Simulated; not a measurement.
# Cr2Li2F2, r2SCAN: a self-consistent calculation at fixed positions

Program: an electronic-structure code (development build), plane waves with its own PAW datasets. The cell is a known structure type with other elements put in, at an estimated volume. It was generated, and needn't be a real material.

## Input

Lengths are in Å, energies in eV and positions fractional. Keys for the starting density, mixing and convergence are left out.

```yaml
crystal:
  lattice:
    - [3.46531229, 0.0, 0.0]
    - [0.0, 3.46531229, 0.0]
    - [0.0, 0.0, 5.6251986]
  atoms:
    - { symbol: Cr, position: [0.75, 0.25, 0.5], spin: 3.0 }
    - { symbol: Cr, position: [0.25, 0.75, 0.5], spin: -3.0 }
    - { symbol: Li, position: [0.25, 0.25, 0.166] }
    - { symbol: Li, position: [0.75, 0.75, 0.834] }
    - { symbol: F, position: [0.25, 0.25, 0.723] }
    - { symbol: F, position: [0.75, 0.75, 0.277] }
kpoints:
  mp_grid: { grid: [5, 5, 3], shift: [0.0, 0.0, 0.0] }
magnetization:
  spin_polarized: true
scf:
  occupations: { method: cold, width: 0.0673 }
hamiltonian:
  pseudopotentials: { kind: paw }
  xc: r2scan
basis:
  ecutwfc: 500
```

## Result

- Free energy: -8792.5595 eV per cell, -1465.4266 eV per atom (its zero depends on the PAW datasets)
- Energy extrapolated to zero smearing: -8792.5591 eV per cell
- Valence electrons: 48
- k-points at the start of the run: 12
- Spin: collinear
- Total spin moment of the cell: about 0.0 μB

Electrons near each atom are the smooth valence density's integral over a sphere (radii in Å: Cr 1.40, Li 1.40, F 0.96). The spheres may overlap, only waves up to 11 Å⁻¹ are summed, and the values aren't ionic charges. The spin moments are the program's own, from other spheres that don't overlap.

| Atom | Electrons | Spin moment, μB |
|---|---|---|
| Cr 1 | 13.79 | 3.10 |
| Cr 2 | 13.79 | -3.10 |
| Li 3 | 2.88 | -0.01 |
| Li 4 | 2.88 | -0.01 |
| F 5 | 6.78 | 0.00 |
| F 6 | 6.78 | 0.00 |

Long-wave Fourier components of the smooth valence density, as its integral over the cell times exp(-iG·r), in electrons:

| h k l | d, Å | Re | Im |
|---|---|---|---|
| 0 0 1 | 5.625 | -24.4 | 0.00 |
| 0 1 1 | 2.950 | 7.28 | 0.00 |
| 0 1 -1 | 2.950 | -7.28 | 0.00 |
| 1 0 1 | 2.950 | 7.28 | 0.00 |
| 1 0 -1 | 2.950 | -7.28 | 0.00 |
| 0 0 2 | 2.813 | 6.50 | 0.00 |
| 1 1 0 | 2.450 | 3.24 | 0.00 |
| 1 -1 0 | 2.450 | -3.24 | 0.00 |
| 1 1 1 | 2.247 | -15.1 | 0.00 |
| 1 1 -1 | 2.247 | -15.1 | 0.00 |
| 1 -1 1 | 2.247 | 15.1 | 0.00 |
| 1 -1 -1 | 2.247 | 15.1 | 0.00 |
| 0 1 2 | 2.184 | -5.29 | 0.00 |
| 0 1 -2 | 2.184 | 5.29 | 0.00 |

This state isn't known to be the ground state.
